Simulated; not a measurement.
# Ir3Hf, PBE: a self-consistent calculation at fixed positions

Program: an electronic-structure code (development build), plane waves with its own PAW datasets. The cell is a crystal's, with a point defect. It was generated, and needn't be a real material.

## Input

Lengths are in Å, energies in eV and positions fractional. Keys for the starting density, mixing and convergence are left out.

```yaml
crystal:
  lattice:
    - [3.947303, 0.066564, -0.036643]
    - [0.066564, 3.999804, 0.000471]
    - [-0.036643, 0.000471, 3.848556]
  atoms:
    - { symbol: Ir, position: [0.976847, 0.475596, 0.473911] }
    - { symbol: Hf, position: [0.518043, 0.979613, 0.458268] }
    - { symbol: Ir, position: [0.525199, 0.463312, 0.999636] }
    - { symbol: Ir, position: [0.001549, 0.057589, 0.041329] }
kpoints:
  mp_grid: { grid: [5, 5, 5], shift: [0.0, 0.0, 0.5] }
magnetization:
  spin_polarized: false
scf:
  occupations: { method: fermi_dirac }
  lower_state_search: "off"
hamiltonian:
  pseudopotentials: { kind: paw }
  xc: pbe
basis:
  ecutwfc: 420
```

## Result

- Free energy: -51528.2739 eV per cell, -12882.0685 eV per atom (its zero depends on the PAW datasets)
- Energy extrapolated to zero smearing: -51528.2249 eV per cell
- Valence electrons: 77
- k-points at the start of the run: 63
- Spin: not polarised

Electrons near each atom are the smooth valence density's integral over a sphere (radii in Å: Ir 1.40, Hf 1.40). The spheres may overlap, only waves up to 11 Å⁻¹ are summed, and the values aren't ionic charges.

| Atom | Electrons |
|---|---|
| Ir 1 | 16.38 |
| Hf 2 | 24.51 |
| Ir 3 | 16.35 |
| Ir 4 | 16.48 |

Long-wave Fourier components of the smooth valence density, as its integral over the cell times exp(-iG·r), in electrons:

| h k l | d, Å | Re | Im |
|---|---|---|---|
| 0 1 0 | 3.998 | 7.45 | -6.54 |
| 1 0 0 | 3.945 | -7.80 | 5.92 |
| 0 0 1 | 3.848 | -7.46 | -10.3 |
| 1 1 0 | 2.856 | -7.62 | -5.78 |
| 1 0 -1 | 2.781 | 5.99 | -2.18 |
| 0 1 1 | 2.773 | -8.02 | -10.9 |
| 0 1 -1 | 2.772 | -6.98 | -0.85 |
| 1 -1 0 | 2.762 | -8.07 | 3.68 |
| 1 0 1 | 2.729 | 7.32 | -1.32 |
| 1 1 -1 | 2.308 | 35.1 | -2.77 |
| 1 1 1 | 2.279 | 32.4 | 3.33 |
| 1 -1 -1 | 2.259 | 31.0 | -6.49 |
| 1 -1 1 | 2.230 | 33.4 | -0.62 |
| 0 2 0 | 1.999 | 26.3 | 3.49 |

This state isn't known to be the ground state.
